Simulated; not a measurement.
# Fe2Cl2O2, PBE +U: a self-consistent calculation at fixed positions

Program: an electronic-structure code (development build), plane waves with its own PAW datasets. The cell matches entry 2106381 of the Crystallography Open Database, at 0.995 times its volume per atom.

## Input

Lengths are in Å, energies in eV and positions fractional. Keys for the starting density, mixing and convergence are left out.

```yaml
crystal:
  lattice:
    - [3.77394071, 0.0, 0.0]
    - [0.0, 7.90430916, 0.0]
    - [0.0, 0.0, 3.29670694]
  atoms:
    - { symbol: Fe, position: [0.25, 0.11568, 0.75] }
    - { symbol: Fe, position: [0.75, 0.88432, 0.25] }
    - { symbol: Cl, position: [0.25, 0.33003, 0.25] }
    - { symbol: Cl, position: [0.75, 0.66997, 0.75] }
    - { symbol: O, position: [0.25, 0.95168, 0.25] }
    - { symbol: O, position: [0.75, 0.04832, 0.75] }
kpoints:
  mp_grid: { grid: [5, 3, 6], shift: [0.5, 0.0, 0.5] }
magnetization:
  spin_polarized: true
scf:
  occupations: { method: fermi_dirac, width: 0.0387 }
hamiltonian:
  pseudopotentials: { kind: paw }
  xc: pbe
  hubbard:
    projectors: all-electron-ortho-atomic
    sites:
      - { species: Fe, l: d, u_eff: 6.6 }
      - { species: O, l: p, u_eff: 5.26 }
basis:
  ecutwfc: 420
```

## Result

- Free energy: -12247.5671 eV per cell, -2041.2612 eV per atom (its zero depends on the PAW datasets)
- Energy extrapolated to zero smearing: -12247.5671 eV per cell
- Valence electrons: 58
- k-points at the start of the run: 18
- Spin: collinear
- Total spin moment of the cell: about 10.0 μB

Electrons near each atom are the smooth valence density's integral over a sphere (radii in Å: Fe 1.40, Cl 1.28, O 0.95). The spheres may overlap, only waves up to 11 Å⁻¹ are summed, and the values aren't ionic charges. The spin moments are the program's own, from other spheres that don't overlap.

| Atom | Electrons | Spin moment, μB |
|---|---|---|
| Fe 1 | 15.51 | 4.01 |
| Fe 2 | 15.51 | 4.01 |
| Cl 3 | 6.26 | 0.18 |
| Cl 4 | 6.26 | 0.18 |
| O 5 | 5.85 | 0.30 |
| O 6 | 5.85 | 0.30 |

Long-wave Fourier components of the smooth valence density, as its integral over the cell times exp(-iG·r), in electrons:

| h k l | d, Å | Re | Im |
|---|---|---|---|
| 0 1 0 | 7.904 | 27.2 | 0.00 |
| 0 2 0 | 3.952 | 6.34 | 0.00 |
| 1 1 0 | 3.406 | -19.9 | 0.00 |
| 1 -1 0 | 3.406 | 19.9 | 0.00 |
| 0 1 1 | 3.043 | 11.2 | 0.00 |
| 0 1 -1 | 3.043 | -11.2 | 0.00 |
| 1 2 0 | 2.729 | -10.9 | 0.00 |
| 1 -2 0 | 2.729 | 10.9 | 0.00 |
| 0 3 0 | 2.635 | -0.97 | 0.00 |
| 0 2 1 | 2.532 | 28.9 | 0.00 |
| 0 2 -1 | 2.532 | -28.9 | 0.00 |
| 1 0 1 | 2.483 | 6.73 | 0.00 |
| 1 0 -1 | 2.483 | -6.73 | 0.00 |
| 1 1 1 | 2.369 | 9.16 | 0.00 |

This state isn't known to be the ground state.
